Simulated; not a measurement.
# ZrCaF6, HSE06: a self-consistent calculation at fixed positions

Program: an electronic-structure code (development build), plane waves with its own PAW datasets. The cell is a known structure type with other elements put in, then strained and with its atoms displaced. It was generated, and needn't be a real material.

## Input

Lengths are in Å, energies in eV and positions fractional. Keys for the starting density, mixing and convergence are left out.

```yaml
crystal:
  lattice:
    - [2.789667, 4.660023, 0.020529]
    - [-2.769852, 4.648583, 0.036068]
    - [-0.020344, -3.073978, 4.780466]
  atoms:
    - { symbol: Zr, position: [0.98532, 0.986949, 0.980863] }
    - { symbol: Ca, position: [0.463644, 0.549618, 0.536904] }
    - { symbol: F, position: [0.233025, 0.597581, 0.754842] }
    - { symbol: F, position: [0.917599, 0.187315, 0.758387] }
    - { symbol: F, position: [0.578611, 0.953675, 0.750429] }
    - { symbol: F, position: [0.701106, 0.361353, 0.183249] }
    - { symbol: F, position: [0.078296, 0.773006, 0.215609] }
    - { symbol: F, position: [0.401169, 0.98099, 0.221523] }
kpoints:
  mp_grid: { grid: [2, 2, 2], shift: [0, 0, 0] }
magnetization:
  spin_polarized: false
scf:
  occupations: { method: fermi_dirac }
hamiltonian:
  pseudopotentials: { kind: paw }
  xc: hse06
basis:
  ecutwfc: 420
```

## Result

The hybrid ran on the mesh above. Its free energy and density were then corrected to a 4×4×4 mesh, by adding the change that a PBE run showed between the two meshes.

- Free energy: -10865.3541 eV per cell, -1358.1693 eV per atom (its zero depends on the PAW datasets)
- Valence electrons: 64
- k-points at the start of the run: 8
- Spin: not polarised

Electrons near each atom are the smooth valence density's integral over a sphere (radii in Å: Zr 1.40, Ca 1.40, F 0.96). The spheres may overlap, only waves up to 11 Å⁻¹ are summed, and the values aren't ionic charges.

| Atom | Electrons |
|---|---|
| Zr 1 | 10.77 |
| Ca 2 | 8.56 |
| F 3 | 6.81 |
| F 4 | 6.85 |
| F 5 | 6.79 |
| F 6 | 6.75 |
| F 7 | 6.83 |
| F 8 | 6.76 |

Long-wave Fourier components of the smooth valence density, as its integral over the cell times exp(-iG·r), in electrons:

| h k l | d, Å | Re | Im |
|---|---|---|---|
| 0 0 1 | 4.799 | 6.86 | 3.41 |
| 1 0 0 | 4.540 | -0.02 | -1.71 |
| 0 1 0 | 4.538 | 7.76 | 4.71 |
| 1 1 -1 | 4.413 | 8.10 | 1.30 |
| 1 0 -1 | 3.981 | 14.0 | 1.98 |
| 0 1 -1 | 3.953 | 11.0 | -1.46 |
| 1 1 0 | 3.930 | 20.6 | 2.01 |
| 0 1 1 | 2.887 | 12.3 | -2.35 |
| 1 0 1 | 2.877 | 9.98 | 3.78 |
| 1 1 -2 | 2.831 | 7.23 | 3.01 |
| 1 -1 0 | 2.780 | -7.38 | 3.76 |
| 2 1 -1 | 2.714 | -6.34 | -1.86 |
| 1 2 -1 | 2.704 | 1.46 | -1.30 |
| 1 0 -2 | 2.465 | -0.22 | -3.09 |

This state isn't known to be the ground state.
